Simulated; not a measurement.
# Ru3Tm, r2SCAN: a self-consistent calculation at fixed positions

Program: an electronic-structure code (development build), plane waves with its own PAW datasets. The cell is a known structure type with other elements put in, at an estimated volume. It was generated, and needn't be a real material.

## Input

Lengths are in Å, energies in eV and positions fractional. Keys for the starting density, mixing and convergence are left out.

```yaml
crystal:
  lattice:
    - [3.996989, 0.0, 0.0]
    - [0.0, 3.996989, 0.0]
    - [0.0, 0.0, 3.996989]
  atoms:
    - { symbol: Ru, position: [0.0, 0.5, 0.5] }
    - { symbol: Ru, position: [0.5, 0.0, 0.5] }
    - { symbol: Ru, position: [0.5, 0.5, 0.0] }
    - { symbol: Tm, position: [0.0, 0.0, 0.0] }
kpoints:
  mp_grid: { grid: [5, 5, 5], shift: [0.5, 0.5, 0.5] }
magnetization:
  spin_polarized: false
scf:
  occupations: { method: fermi_dirac }
  lower_state_search: standard
hamiltonian:
  pseudopotentials: { kind: paw }
  xc: r2scan
basis:
  ecutwfc: 500
```

## Result

- Free energy: -30593.2633 eV per cell, -7648.3158 eV per atom (its zero depends on the PAW datasets)
- Energy extrapolated to zero smearing: -30593.1133 eV per cell
- Valence electrons: 71
- k-points at the start of the run: 10
- Spin: not polarised

Electrons near each atom are the smooth valence density's integral over a sphere (radii in Å: Ru 1.40, Tm 1.40). The spheres may overlap, only waves up to 11 Å⁻¹ are summed, and the values aren't ionic charges.

| Atom | Electrons |
|---|---|
| Ru 1 | 15.19 |
| Ru 2 | 15.19 |
| Ru 3 | 15.19 |
| Tm 4 | 21.22 |

Long-wave Fourier components of the smooth valence density, as its integral over the cell times exp(-iG·r), in electrons:

| h k l | d, Å | Re | Im |
|---|---|---|---|
| 0 0 1 | 3.997 | 6.28 | 0.00 |
| 0 1 0 | 3.997 | 6.28 | 0.00 |
| 1 0 0 | 3.997 | 6.28 | 0.00 |
| 0 1 1 | 2.826 | 6.05 | 0.00 |
| 0 1 -1 | 2.826 | 6.05 | 0.00 |
| 1 0 1 | 2.826 | 6.05 | 0.00 |
| 1 0 -1 | 2.826 | 6.05 | 0.00 |
| 1 1 0 | 2.826 | 6.05 | 0.00 |
| 1 -1 0 | 2.826 | 6.05 | 0.00 |
| 1 1 1 | 2.308 | 34.6 | 0.00 |
| 1 1 -1 | 2.308 | 34.6 | 0.00 |
| 1 -1 1 | 2.308 | 34.6 | 0.00 |
| 1 -1 -1 | 2.308 | 34.6 | 0.00 |
| 0 0 2 | 1.998 | 28.7 | 0.00 |

This state isn't known to be the ground state.
